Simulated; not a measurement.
# Bi2Li2F8, revPBE: a self-consistent calculation at fixed positions

Program: an electronic-structure code (development build), plane waves with its own PAW datasets. The cell matches entry 1540929 of the Crystallography Open Database, at 0.977 times its volume per atom.

## Input

Lengths are in Å, energies in eV and positions fractional. Keys for the starting density, mixing and convergence are left out.

```yaml
crystal:
  lattice:
    - [-2.62958218, 2.62958218, 5.61483507]
    - [2.62958218, -2.62958218, 5.61483507]
    - [2.62958218, 2.62958218, -5.61483507]
  atoms:
    - { symbol: Bi, position: [0.0, 0.0, 0.0] }
    - { symbol: Bi, position: [0.75, 0.25, 0.5] }
    - { symbol: Li, position: [0.5, 0.5, 0.0] }
    - { symbol: Li, position: [0.25, 0.75, 0.5] }
    - { symbol: F, position: [0.323, 0.397, 0.378] }
    - { symbol: F, position: [0.147, 0.269, 0.574] }
    - { symbol: F, position: [0.019, 0.945, 0.622] }
    - { symbol: F, position: [0.695, 0.573, 0.426] }
    - { symbol: F, position: [0.427, 0.853, 0.122] }
    - { symbol: F, position: [0.603, 0.981, 0.926] }
    - { symbol: F, position: [0.731, 0.305, 0.878] }
    - { symbol: F, position: [0.055, 0.677, 0.074] }
kpoints:
  mp_grid: { grid: [4, 4, 5], shift: [0.5, 0.5, 0.0] }
magnetization:
  spin_polarized: false
scf:
  occupations: { method: fermi_dirac }
  lower_state_search: "off"
hamiltonian:
  pseudopotentials: { kind: paw }
  xc: revpbe
basis:
  ecutwfc: 420
```

## Result

- Free energy: -31713.5622 eV per cell, -2642.7968 eV per atom (its zero depends on the PAW datasets)
- Energy extrapolated to zero smearing: -31713.5622 eV per cell
- Valence electrons: 92
- k-points at the start of the run: 40
- Spin: not polarised

Electrons near each atom are the smooth valence density's integral over a sphere (radii in Å: Bi 1.40, Li 1.40, F 0.96). The spheres may overlap, only waves up to 11 Å⁻¹ are summed, and the values aren't ionic charges.

| Atom | Electrons |
|---|---|
| Bi 1 | 12.48 |
| Bi 2 | 12.48 |
| Li 3 | 3.95 |
| Li 4 | 3.95 |
| F 5 | 6.72 |
| F 6 | 6.72 |
| F 7 | 6.72 |
| F 8 | 6.72 |
| F 9 | 6.72 |
| F 10 | 6.72 |
| F 11 | 6.72 |
| F 12 | 6.72 |

Long-wave Fourier components of the smooth valence density, as its integral over the cell times exp(-iG·r), in electrons:

| h k l | d, Å | Re | Im |
|---|---|---|---|
| 0 1 0 | 4.763 | 8.27 | -8.27 |
| 0 1 -1 | 4.763 | 8.28 | 8.28 |
| 1 0 0 | 4.763 | 8.28 | 8.28 |
| 1 0 -1 | 4.763 | 8.28 | -8.28 |
| 0 2 -1 | 3.100 | 17.8 | 0.00 |
| 1 1 0 | 3.100 | 17.8 | 0.00 |
| 1 1 -2 | 3.100 | 17.8 | 0.00 |
| 2 0 -1 | 3.100 | 17.8 | 0.00 |
| 1 2 -2 | 3.050 | -2.41 | 2.41 |
| 1 2 -1 | 3.050 | -2.41 | -2.41 |
| 2 1 -2 | 3.050 | -2.42 | -2.42 |
| 2 1 -1 | 3.050 | -2.42 | 2.42 |
| 2 2 -2 | 2.807 | 1.05 | 0.00 |
| 1 -1 1 | 2.630 | -9.20 | 0.00 |

This state isn't known to be the ground state.
